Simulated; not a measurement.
# O4Se4TiGd4, PBE: a self-consistent calculation at fixed positions

Program: an electronic-structure code (development build), plane waves with its own PAW datasets. The cell matches entry 1525993 of the Crystallography Open Database, at 0.981 times its volume per atom.

## Input

Lengths are in Å, energies in eV and positions fractional. Keys for the starting density, mixing and convergence are left out.

```yaml
crystal:
  lattice:
    - [0.0, 3.736934, 0.0]
    - [7.843389, -1.868467, 0.0]
    - [-3.399398, 1.868467, -8.511785]
  atoms:
    - { symbol: O, position: [0.3163, 0.0413, 0.4087] }
    - { symbol: O, position: [0.6837, 0.9587, 0.5913] }
    - { symbol: Se, position: [0.62365, 0.2313, 0.984] }
    - { symbol: Se, position: [0.37635, 0.7687, 0.016] }
    - { symbol: Se, position: [0.11553, 0.59926, 0.3682] }
    - { symbol: Se, position: [0.88447, 0.40074, 0.6318] }
    - { symbol: Ti, position: [0.0, 0.0, 0.0] }
    - { symbol: Gd, position: [0.47535, 0.28148, 0.33078] }
    - { symbol: Gd, position: [0.52465, 0.71852, 0.66922] }
    - { symbol: O, position: [0.949, 0.1179, 0.2199] }
    - { symbol: O, position: [0.051, 0.8821, 0.7801] }
    - { symbol: Gd, position: [0.77623, 0.87726, 0.3248] }
    - { symbol: Gd, position: [0.22377, 0.12274, 0.6752] }
kpoints:
  mp_grid: { grid: [5, 3, 2], shift: [0.0, 0.5, 0.0] }
magnetization:
  spin_polarized: false
scf:
  occupations: { method: fermi_dirac }
  lower_state_search: "off"
hamiltonian:
  pseudopotentials: { kind: paw }
  xc: pbe
basis:
  ecutwfc: 420
```

## Result

- Free energy: -63968.9021 eV per cell, -4920.6848 eV per atom (its zero depends on the PAW datasets)
- Energy extrapolated to zero smearing: -63967.3527 eV per cell
- Valence electrons: 172
- k-points at the start of the run: 16
- Spin: not polarised

Electrons near each atom are the smooth valence density's integral over a sphere (radii in Å: O 0.95, Se 1.40, Ti 1.40, Gd 1.40). The spheres may overlap, only waves up to 11 Å⁻¹ are summed, and the values aren't ionic charges.

| Atom | Electrons |
|---|---|
| O 1 | 5.72 |
| O 2 | 5.72 |
| Se 3 | 15.04 |
| Se 4 | 15.04 |
| Se 5 | 15.05 |
| Se 6 | 15.05 |
| Ti 7 | 11.47 |
| Gd 8 | 15.93 |
| Gd 9 | 15.93 |
| O 10 | 5.75 |
| O 11 | 5.75 |
| Gd 12 | 15.95 |
| Gd 13 | 15.95 |

Long-wave Fourier components of the smooth valence density, as its integral over the cell times exp(-iG·r), in electrons:

| h k l | d, Å | Re | Im |
|---|---|---|---|
| 0 0 1 | 8.512 | -17.9 | 0.00 |
| 0 1 0 | 7.284 | 26.3 | 0.00 |
| 0 1 -1 | 6.953 | 16.3 | 0.00 |
| 0 1 1 | 4.734 | 12.8 | 0.00 |
| 0 1 -2 | 4.466 | 5.39 | 0.00 |
| 0 0 2 | 4.256 | -2.69 | 0.00 |
| 0 2 -1 | 3.914 | -18.8 | 0.00 |
| 0 2 0 | 3.642 | -19.8 | 0.00 |
| 1 0 0 | 3.609 | -5.43 | 0.00 |
| 1 -1 1 | 3.609 | -5.43 | 0.00 |
| 0 2 -2 | 3.476 | 0.51 | 0.00 |
| 1 0 1 | 3.476 | -4.13 | 0.00 |
| 1 -1 0 | 3.476 | -4.13 | 0.00 |
| 0 1 2 | 3.195 | -0.96 | 0.00 |

This state isn't known to be the ground state.
